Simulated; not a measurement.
# GaP, r2SCAN: a self-consistent calculation at fixed positions

Program: an electronic-structure code (development build), plane waves with its own PAW datasets. The cell is a known structure type with other elements put in, at an estimated volume. It was generated, and needn't be a real material.

## Input

Lengths are in Å, energies in eV and positions fractional. Keys for the starting density, mixing and convergence are left out.

```yaml
crystal:
  lattice:
    - [0.0, 2.823123, 2.823123]
    - [2.823123, 0.0, 2.823123]
    - [2.823123, 2.823123, 0.0]
  atoms:
    - { symbol: Ga, position: [0.0, 0.0, 0.0] }
    - { symbol: P, position: [0.25, 0.25, 0.25] }
kpoints:
  mp_grid: { grid: [6, 6, 6], shift: [0.0, 0.0, 0.0] }
magnetization:
  spin_polarized: false
scf:
  occupations: { method: fermi_dirac, width: 0.1166 }
  lower_state_search: "off"
hamiltonian:
  pseudopotentials: { kind: paw }
  xc: r2scan
basis:
  ecutwfc: 500
```

## Result

- Free energy: -4550.3581 eV per cell, -2275.1790 eV per atom (its zero depends on the PAW datasets)
- Energy extrapolated to zero smearing: -4550.3580 eV per cell
- Valence electrons: 18
- k-points at the start of the run: 16
- Spin: not polarised

Electrons near each atom are the smooth valence density's integral over a sphere (radii in Å: Ga 1.40, P 1.39). The spheres may overlap, only waves up to 11 Å⁻¹ are summed, and the values aren't ionic charges.

| Atom | Electrons |
|---|---|
| Ga 1 | 11.99 |
| P 2 | 4.55 |

Long-wave Fourier components of the smooth valence density, as its integral over the cell times exp(-iG·r), in electrons:

| h k l | d, Å | Re | Im |
|---|---|---|---|
| 0 0 1 | 3.260 | 9.45 | -2.14 |
| 0 1 0 | 3.260 | 9.45 | -2.14 |
| 1 0 0 | 3.260 | 9.45 | -2.14 |
| 1 1 1 | 3.260 | 9.45 | 2.14 |
| 0 1 1 | 2.823 | 7.22 | 0.00 |
| 1 0 1 | 2.823 | 7.22 | 0.00 |
| 1 1 0 | 2.823 | 7.22 | 0.00 |
| 1 2 1 | 1.996 | 7.21 | 0.00 |
| 2 1 1 | 1.996 | 7.21 | 0.00 |
| 0 1 -1 | 1.996 | 7.21 | 0.00 |
| 1 0 -1 | 1.996 | 7.21 | 0.00 |
| 1 1 2 | 1.996 | 7.21 | 0.00 |
| 1 -1 0 | 1.996 | 7.21 | 0.00 |
| 0 1 2 | 1.702 | 6.02 | -0.11 |

This state isn't known to be the ground state.
